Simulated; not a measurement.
# Te3, a composed functional: a self-consistent calculation at fixed positions

Program: an electronic-structure code (development build), plane waves with its own PAW datasets. The cell is a known structure type with other elements put in, at an estimated volume. It was generated, and needn't be a real material.

## Input

Lengths are in Å, energies in eV and positions fractional. Keys for the starting density, mixing and convergence are left out.

```yaml
crystal:
  lattice:
    - [4.713017, 0.0, 0.0]
    - [-2.356509, 4.081594, 0.0]
    - [0.0, 0.0, 5.34962]
  atoms:
    - { symbol: Te, position: [0.2254, 0.0, 0.33333] }
    - { symbol: Te, position: [0.0, 0.2254, 0.66666] }
    - { symbol: Te, position: [0.7746, 0.7746, 0.0] }
kpoints:
  mp_grid: { grid: [3, 3, 2], shift: [0, 0, 0] }
magnetization:
  spin_polarized: false
scf:
  occupations: { method: fermi_dirac }
hamiltonian:
  pseudopotentials: { kind: paw }
  xc:
    exchange: pbe
    correlation: pbe
    exx: { coeff: 0.437, omega: 0.257 }
basis:
  ecutwfc: 420
```

## Result

The hybrid ran on the mesh above. Its free energy and density were then corrected to a 5×5×4 mesh, by adding the change that a PBE run showed between the two meshes.

- Free energy: -20962.3029 eV per cell, -6987.4343 eV per atom (its zero depends on the PAW datasets)
- Valence electrons: 48
- k-points at the start of the run: 6
- Spin: not polarised

Electrons near each atom are the smooth valence density's integral over a sphere (radii in Å: Te 1.40). The spheres may overlap, only waves up to 11 Å⁻¹ are summed, and the values aren't ionic charges.

| Atom | Electrons |
|---|---|
| Te 1 | 14.23 |
| Te 2 | 14.23 |
| Te 3 | 14.23 |

Long-wave Fourier components of the smooth valence density, as its integral over the cell times exp(-iG·r), in electrons:

| h k l | d, Å | Re | Im |
|---|---|---|---|
| 0 1 0 | 4.082 | 15.2 | 0.00 |
| 1 0 0 | 4.082 | 15.2 | 0.00 |
| 1 -1 0 | 4.082 | 15.2 | 0.00 |
| 0 1 1 | 3.245 | 4.27 | 7.39 |
| 0 1 -1 | 3.245 | -12.8 | 22.2 |
| 1 0 1 | 3.245 | -12.8 | 22.2 |
| 1 0 -1 | 3.245 | 4.27 | 7.39 |
| 1 -1 1 | 3.245 | -8.54 | 0.00 |
| 1 -1 -1 | 3.245 | 25.6 | 0.00 |
| 1 1 0 | 2.357 | -4.75 | -12.1 |
| 1 -2 0 | 2.357 | -4.75 | -12.1 |
| 2 -1 0 | 2.357 | -4.75 | 12.1 |
| 0 1 2 | 2.237 | -8.90 | 15.4 |
| 0 1 -2 | 2.237 | 3.08 | 5.34 |

This state isn't known to be the ground state.
